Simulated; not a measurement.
# Nb2S4Sn2, r2SCAN: a self-consistent calculation at fixed positions

Program: an electronic-structure code (development build), plane waves with its own PAW datasets. The cell is a known structure type with other elements put in, at an estimated volume. It was generated, and needn't be a real material.

## Input

Lengths are in Å, energies in eV and positions fractional. Keys for the starting density, mixing and convergence are left out.

```yaml
crystal:
  lattice:
    - [1.62834374, 2.82037283, 0.0]
    - [-1.62834374, 2.82037283, 0.0]
    - [0.0, 0.0, 17.18204159]
  atoms:
    - { symbol: Nb, position: [0.3333, 0.3334, 0.25] }
    - { symbol: Nb, position: [0.6666, 0.6667, 0.75] }
    - { symbol: S, position: [0.0, 0.0, 0.16] }
    - { symbol: S, position: [0.0, 0.0, 0.66] }
    - { symbol: S, position: [0.0, 0.0, 0.34] }
    - { symbol: S, position: [0.0, 0.0, 0.84] }
    - { symbol: Sn, position: [0.0, 0.0, 0.0] }
    - { symbol: Sn, position: [0.0, 0.0, 0.5] }
kpoints:
  mp_grid: { grid: [6, 6, 1], shift: [0.0, 0.0, 0.5] }
magnetization:
  spin_polarized: false
scf:
  occupations: { method: fermi_dirac }
  lower_state_search: "off"
hamiltonian:
  pseudopotentials: { kind: paw }
  xc: r2scan
basis:
  ecutwfc: 500
```

## Result

- Free energy: -24835.6126 eV per cell, -3104.4516 eV per atom (its zero depends on the PAW datasets)
- Energy extrapolated to zero smearing: -24835.5775 eV per cell
- Valence electrons: 78
- k-points at the start of the run: 13
- Spin: not polarised

Electrons near each atom are the smooth valence density's integral over a sphere (radii in Å: Nb 1.40, S 1.32, Sn 1.40). The spheres may overlap, only waves up to 11 Å⁻¹ are summed, and the values aren't ionic charges.

| Atom | Electrons |
|---|---|
| Nb 1 | 11.66 |
| Nb 2 | 11.66 |
| S 3 | 5.61 |
| S 4 | 5.61 |
| S 5 | 5.61 |
| S 6 | 5.61 |
| Sn 7 | 12.12 |
| Sn 8 | 12.12 |

Long-wave Fourier components of the smooth valence density, as its integral over the cell times exp(-iG·r), in electrons:

| h k l | d, Å | Re | Im |
|---|---|---|---|
| 0 0 2 | 8.591 | -7.24 | 0.00 |
| 0 0 4 | 4.295 | 28.8 | 0.00 |
| 0 0 6 | 2.864 | 12.5 | 0.00 |
| 0 1 0 | 2.820 | 18.4 | 0.00 |
| 1 0 0 | 2.820 | 18.4 | 0.00 |
| 1 1 0 | 2.820 | 18.4 | 0.00 |
| 0 1 1 | 2.783 | -10.8 | 0.00 |
| 0 1 -1 | 2.783 | 10.8 | 0.00 |
| 1 0 1 | 2.783 | -10.8 | 0.00 |
| 1 0 -1 | 2.783 | 10.8 | 0.00 |
| 1 1 1 | 2.783 | 10.8 | 0.00 |
| 1 1 -1 | 2.783 | -10.8 | 0.00 |
| 0 1 2 | 2.680 | 16.9 | 0.00 |
| 0 1 -2 | 2.680 | 16.9 | 0.00 |

This state isn't known to be the ground state.
